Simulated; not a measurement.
# C5Si2PH13, r2SCAN: a self-consistent calculation at fixed positions

Program: an electronic-structure code (development build), plane waves with its own PAW datasets. The system is an isolated atom, molecule or cluster in a periodic box.

## Input

Lengths are in Å, energies in eV and positions fractional. Keys for the starting density, mixing and convergence are left out.

```yaml
crystal:
  lattice:
    - [15.937883, 0.0, 0.0]
    - [0.0, 12.316602, 0.0]
    - [0.0, 0.0, 11.874146]
  atoms:
    - { symbol: C, position: [0.653821877, 0.634923072, 0.405890558] }
    - { symbol: Si, position: [0.701524043, 0.512642289, 0.485434702] }
    - { symbol: Si, position: [0.603647489, 0.42270094, 0.582700931] }
    - { symbol: C, position: [0.503041541, 0.423202819, 0.489636866] }
    - { symbol: C, position: [0.52367722, 0.376655151, 0.371294294] }
    - { symbol: C, position: [0.46082606, 0.534763112, 0.489208995] }
    - { symbol: C, position: [0.386885571, 0.552779519, 0.485604978] }
    - { symbol: P, position: [0.280424925, 0.564304448, 0.492004417] }
    - { symbol: H, position: [0.600953668, 0.606087832, 0.362519215] }
    - { symbol: H, position: [0.642403949, 0.691126012, 0.465130639] }
    - { symbol: H, position: [0.699795806, 0.65962671, 0.347727653] }
    - { symbol: H, position: [0.740684398, 0.44390315, 0.408642417] }
    - { symbol: H, position: [0.761305952, 0.543722991, 0.558311897] }
    - { symbol: H, position: [0.625111362, 0.317839742, 0.601633304] }
    - { symbol: H, position: [0.583387234, 0.48819665, 0.679616724] }
    - { symbol: H, position: [0.45592788, 0.361364974, 0.533386772] }
    - { symbol: H, position: [0.469071155, 0.380651062, 0.320383276] }
    - { symbol: H, position: [0.547131579, 0.308873988, 0.379977496] }
    - { symbol: H, position: [0.568912956, 0.437367959, 0.339144314] }
    - { symbol: H, position: [0.507601355, 0.610447548, 0.477720046] }
    - { symbol: H, position: [0.238694048, 0.517688053, 0.400362354] }
kpoints:
  mp_grid: { grid: [1, 1, 1], shift: [0.0, 0.0, 0.0] }
magnetization:
  spin_polarized: false
scf:
  occupations: { method: fixed }
  lower_state_search: "off"
hamiltonian:
  pseudopotentials: { kind: paw }
  xc: r2scan
basis:
  ecutwfc: 500
```

## Result

- Free energy: -3498.9756 eV per cell, -166.6179 eV per atom (its zero depends on the PAW datasets)
- Valence electrons: 46
- k-points at the start of the run: 1
- Spin: not polarised

Electrons near each atom are the smooth valence density's integral over a sphere (radii in Å: C 1.06, Si 1.40, P 1.39, H 0.66). The spheres may overlap, only waves up to 11 Å⁻¹ are summed, and the values aren't ionic charges.

| Atom | Electrons |
|---|---|
| C 1 | 4.67 |
| Si 2 | 4.32 |
| Si 3 | 4.24 |
| C 4 | 4.38 |
| C 5 | 4.81 |
| C 6 | 4.79 |
| C 7 | 4.52 |
| P 8 | 4.98 |
| H 9 | 0.93 |
| H 10 | 0.99 |
| H 11 | 0.92 |
| H 12 | 0.79 |
| H 13 | 0.82 |
| H 14 | 0.81 |
| H 15 | 0.75 |
| H 16 | 0.78 |
| H 17 | 0.92 |
| H 18 | 1.13 |
| H 19 | 0.87 |
| H 20 | 0.74 |
| H 21 | 0.75 |

Long-wave Fourier components of the smooth valence density, as its integral over the cell times exp(-iG·r), in electrons:

| h k l | d, Å | Re | Im |
|---|---|---|---|
| 1 0 0 | 15.938 | -29.8 | 6.23 |
| 0 1 0 | 12.317 | -36.7 | 0.30 |
| 0 0 1 | 11.874 | -38.4 | -7.77 |
| 1 1 0 | 9.746 | 24.0 | -0.21 |
| 1 -1 0 | 9.746 | 22.6 | -6.75 |
| 1 0 1 | 9.522 | 25.9 | 1.57 |
| 1 0 -1 | 9.522 | 22.9 | -9.18 |
| 0 1 1 | 8.548 | 32.0 | 4.00 |
| 0 1 -1 | 8.548 | 30.0 | -6.52 |
| 2 0 0 | 7.969 | 4.69 | -7.42 |
| 1 1 1 | 7.533 | -20.4 | -1.39 |
| 1 1 -1 | 7.533 | -20.1 | 1.31 |
| 1 -1 1 | 7.533 | -19.3 | -2.02 |
| 1 -1 -1 | 7.533 | -17.5 | 9.32 |

This state isn't known to be the ground state.
